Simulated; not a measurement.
# Ni8B2Dy2, PBE: a self-consistent calculation at fixed positions

Program: an electronic-structure code (development build), plane waves with its own PAW datasets. The cell is a known structure type with other elements put in, then strained and with its atoms displaced. It was generated, and needn't be a real material.

## Input

Lengths are in Å, energies in eV and positions fractional. Keys for the starting density, mixing and convergence are left out.

```yaml
crystal:
  lattice:
    - [5.059151, 0.060539, -0.013394]
    - [-2.477147, 4.322663, -0.026255]
    - [-0.01871, -0.053151, 6.949353]
  atoms:
    - { symbol: Ni, position: [0.516086, 0.990867, 0.20943] }
    - { symbol: Ni, position: [0.501141, 0.483348, 0.224922] }
    - { symbol: Ni, position: [0.965474, 0.481589, 0.219865] }
    - { symbol: Ni, position: [0.950752, 0.474316, 0.776705] }
    - { symbol: Ni, position: [0.454169, 0.5019, 0.790555] }
    - { symbol: Ni, position: [0.496433, 0.035824, 0.771389] }
    - { symbol: Ni, position: [0.340763, 0.647279, 0.486237] }
    - { symbol: Ni, position: [0.663545, 0.377009, 0.502918] }
    - { symbol: B, position: [0.339829, 0.663781, 0.969511] }
    - { symbol: B, position: [0.686163, 0.352195, 0.010621] }
    - { symbol: Dy, position: [0.003208, 0.016917, 0.520091] }
    - { symbol: Dy, position: [0.991625, 0.011174, 0.007627] }
kpoints:
  mp_grid: { grid: [4, 4, 3], shift: [0.5, 0.0, 0.0] }
magnetization:
  spin_polarized: false
scf:
  occupations: { method: fermi_dirac }
  lower_state_search: "off"
hamiltonian:
  pseudopotentials: { kind: paw }
  xc: pbe
basis:
  ecutwfc: 420
```

## Result

- Free energy: -68236.5847 eV per cell, -5686.3821 eV per atom (its zero depends on the PAW datasets)
- Energy extrapolated to zero smearing: -68235.6865 eV per cell
- Valence electrons: 190
- k-points at the start of the run: 24
- Spin: not polarised

Electrons near each atom are the smooth valence density's integral over a sphere (radii in Å: Ni 1.38, B 1.15, Dy 1.40). The spheres may overlap, only waves up to 11 Å⁻¹ are summed, and the values aren't ionic charges.

| Atom | Electrons |
|---|---|
| Ni 1 | 17.93 |
| Ni 2 | 18.10 |
| Ni 3 | 18.04 |
| Ni 4 | 18.07 |
| Ni 5 | 18.30 |
| Ni 6 | 17.98 |
| Ni 7 | 17.78 |
| Ni 8 | 17.90 |
| B 9 | 3.13 |
| B 10 | 3.09 |
| Dy 11 | 17.94 |
| Dy 12 | 17.97 |

Long-wave Fourier components of the smooth valence density, as its integral over the cell times exp(-iG·r), in electrons:

| h k l | d, Å | Re | Im |
|---|---|---|---|
| 0 0 1 | 6.949 | -9.12 | 0.69 |
| 1 0 0 | 4.419 | -18.8 | 5.96 |
| 0 1 0 | 4.352 | -23.0 | -9.44 |
| 1 -1 0 | 4.328 | -11.0 | 0.41 |
| 1 0 -1 | 3.750 | 3.74 | -0.11 |
| 0 1 -1 | 3.713 | 8.07 | -3.88 |
| 1 0 1 | 3.709 | 11.4 | 3.35 |
| 1 -1 1 | 3.679 | 3.54 | 1.98 |
| 1 -1 -1 | 3.669 | 0.27 | 0.94 |
| 0 1 1 | 3.663 | 16.1 | -0.19 |
| 0 0 2 | 3.474 | -20.8 | -3.67 |
| 1 0 -2 | 2.748 | 27.0 | 1.87 |
| 0 1 -2 | 2.735 | 31.3 | 15.8 |
| 1 0 2 | 2.715 | 37.1 | -8.20 |

This state isn't known to be the ground state.
